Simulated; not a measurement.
# CuAgPd2K2O6, r2SCAN: a self-consistent calculation at fixed positions

Program: an electronic-structure code (development build), plane waves with its own PAW datasets. The cell is a crystal's, with a point defect. It was generated, and needn't be a real material.

## Input

Lengths are in Å, energies in eV and positions fractional. Keys for the starting density, mixing and convergence are left out.

```yaml
crystal:
  lattice:
    - [-0.00202, 3.72093, -0.002819]
    - [6.255422, -1.863846, -0.003664]
    - [1.809098, 0.004114, -6.737052]
  atoms:
    - { symbol: Cu, position: [0.644399, 0.292528, 0.926988] }
    - { symbol: Ag, position: [0.346884, 0.693287, 0.075264] }
    - { symbol: Pd, position: [0.993552, 0.011342, 0.228367] }
    - { symbol: Pd, position: [0.989677, 0.983819, 0.788639] }
    - { symbol: K, position: [0.3782, 0.722824, 0.554101] }
    - { symbol: K, position: [0.649541, 0.278491, 0.42818] }
    - { symbol: O, position: [0.841685, 0.646801, 0.870979] }
    - { symbol: O, position: [0.189058, 0.316309, 0.129148] }
    - { symbol: O, position: [0.528041, 0.984625, 0.80196] }
    - { symbol: O, position: [0.480474, 0.002893, 0.188827] }
    - { symbol: O, position: [0.137757, 0.302282, 0.728604] }
    - { symbol: O, position: [0.846716, 0.700532, 0.26581] }
kpoints:
  mp_grid: { grid: [5, 3, 3], shift: [0.5, 0.5, 0.5] }
magnetization:
  spin_polarized: false
scf:
  occupations: { method: fermi_dirac }
  lower_state_search: "off"
hamiltonian:
  pseudopotentials: { kind: paw }
  xc: r2scan
basis:
  ecutwfc: 500
```

## Result

- Free energy: -34692.8870 eV per cell, -2891.0739 eV per atom (its zero depends on the PAW datasets)
- Energy extrapolated to zero smearing: -34692.7263 eV per cell
- Valence electrons: 128
- k-points at the start of the run: 23
- Spin: not polarised

Electrons near each atom are the smooth valence density's integral over a sphere (radii in Å: Cu 1.40, Ag 1.40, Pd 1.40, K 1.40, O 0.95). The spheres may overlap, only waves up to 11 Å⁻¹ are summed, and the values aren't ionic charges.

| Atom | Electrons |
|---|---|
| Cu 1 | 18.21 |
| Ag 2 | 18.00 |
| Pd 3 | 18.37 |
| Pd 4 | 18.26 |
| K 5 | 7.96 |
| K 6 | 7.93 |
| O 7 | 5.56 |
| O 8 | 5.63 |
| O 9 | 5.85 |
| O 10 | 5.81 |
| O 11 | 5.59 |
| O 12 | 5.64 |

Long-wave Fourier components of the smooth valence density, as its integral over the cell times exp(-iG·r), in electrons:

| h k l | d, Å | Re | Im |
|---|---|---|---|
| 0 0 1 | 6.736 | 33.7 | -1.02 |
| 0 1 0 | 6.039 | 20.4 | -0.76 |
| 0 1 1 | 5.222 | 8.46 | -1.83 |
| 0 1 -1 | 4.008 | -9.91 | -1.21 |
| 1 -1 0 | 3.557 | 2.36 | 0.53 |
| 1 0 0 | 3.555 | 1.53 | 2.84 |
| 0 0 2 | 3.368 | -15.1 | 3.62 |
| 0 1 2 | 3.333 | -15.1 | 0.43 |
| 1 0 1 | 3.250 | -12.1 | 0.71 |
| 1 -1 -1 | 3.248 | -9.41 | -0.72 |
| 0 2 1 | 3.070 | -16.1 | -0.64 |
| 1 -1 1 | 3.052 | 0.34 | -4.15 |
| 1 0 -1 | 3.047 | 2.08 | 0.66 |
| 0 2 0 | 3.020 | -11.4 | -0.27 |

This state isn't known to be the ground state.
